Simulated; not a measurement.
# NiGeZr, HSE06: a self-consistent calculation at fixed positions

Program: an electronic-structure code (development build), plane waves with its own PAW datasets. The cell is a known structure type with other elements put in, then strained and with its atoms displaced. It was generated, and needn't be a real material.

## Input

Lengths are in Å, energies in eV and positions fractional. Keys for the starting density, mixing and convergence are left out.

```yaml
crystal:
  lattice:
    - [-0.075436, 2.787584, 2.877744]
    - [2.906339, 0.025999, 2.776309]
    - [2.95328, 2.73309, -0.020942]
  atoms:
    - { symbol: Ni, position: [0.483739, 0.512121, 0.506304] }
    - { symbol: Ge, position: [0.253276, 0.238747, 0.256285] }
    - { symbol: Zr, position: [0.994027, 0.994307, 0.008834] }
kpoints:
  mp_grid: { grid: [3, 3, 3], shift: [0, 0, 0] }
magnetization:
  spin_polarized: false
scf:
  occupations: { method: cold, width: 0.0316 }
hamiltonian:
  pseudopotentials: { kind: paw }
  xc: hse06
basis:
  ecutwfc: 420
```

## Result

The hybrid ran on the mesh above. Its free energy and density were then corrected to a 5×6×6 mesh, by adding the change that a PBE run showed between the two meshes.

- Free energy: -14320.0594 eV per cell, -4773.3531 eV per atom (its zero depends on the PAW datasets)
- Valence electrons: 44
- k-points at the start of the run: 14
- Spin: not polarised

Electrons near each atom are the smooth valence density's integral over a sphere (radii in Å: Ni 1.38, Ge 1.40, Zr 1.40). The spheres may overlap, only waves up to 11 Å⁻¹ are summed, and the values aren't ionic charges.

| Atom | Electrons |
|---|---|
| Ni 1 | 18.02 |
| Ge 2 | 13.84 |
| Zr 3 | 10.33 |

Long-wave Fourier components of the smooth valence density, as the integral over the cell of the density times exp(-iG·r), in electrons:

| h k l | d, Å | Re | Im |
|---|---|---|---|
| 1 0 0 | 3.375 | -7.90 | -11.6 |
| 0 0 1 | 3.287 | -8.18 | -10.0 |
| 1 1 1 | 3.263 | -7.90 | 10.5 |
| 0 1 0 | 3.220 | -7.05 | -8.73 |
| 0 1 1 | 2.965 | 9.66 | -1.99 |
| 1 1 0 | 2.835 | 9.35 | 0.27 |
| 1 0 1 | 2.746 | 9.08 | 1.27 |
| 1 0 -1 | 2.093 | 21.8 | 2.02 |
| 1 -1 0 | 2.024 | 21.0 | 1.26 |
| 1 2 1 | 2.007 | 20.9 | -0.20 |
| 1 1 2 | 2.006 | 21.0 | -0.88 |
| 2 1 1 | 2.001 | 20.9 | 1.06 |
| 0 1 -1 | 1.945 | 20.2 | 0.66 |
| 1 -1 -1 | 1.799 | -6.45 | 4.67 |

This state isn't known to be the ground state. Spin polarisation was switched off, and a magnetic state may lie much lower.
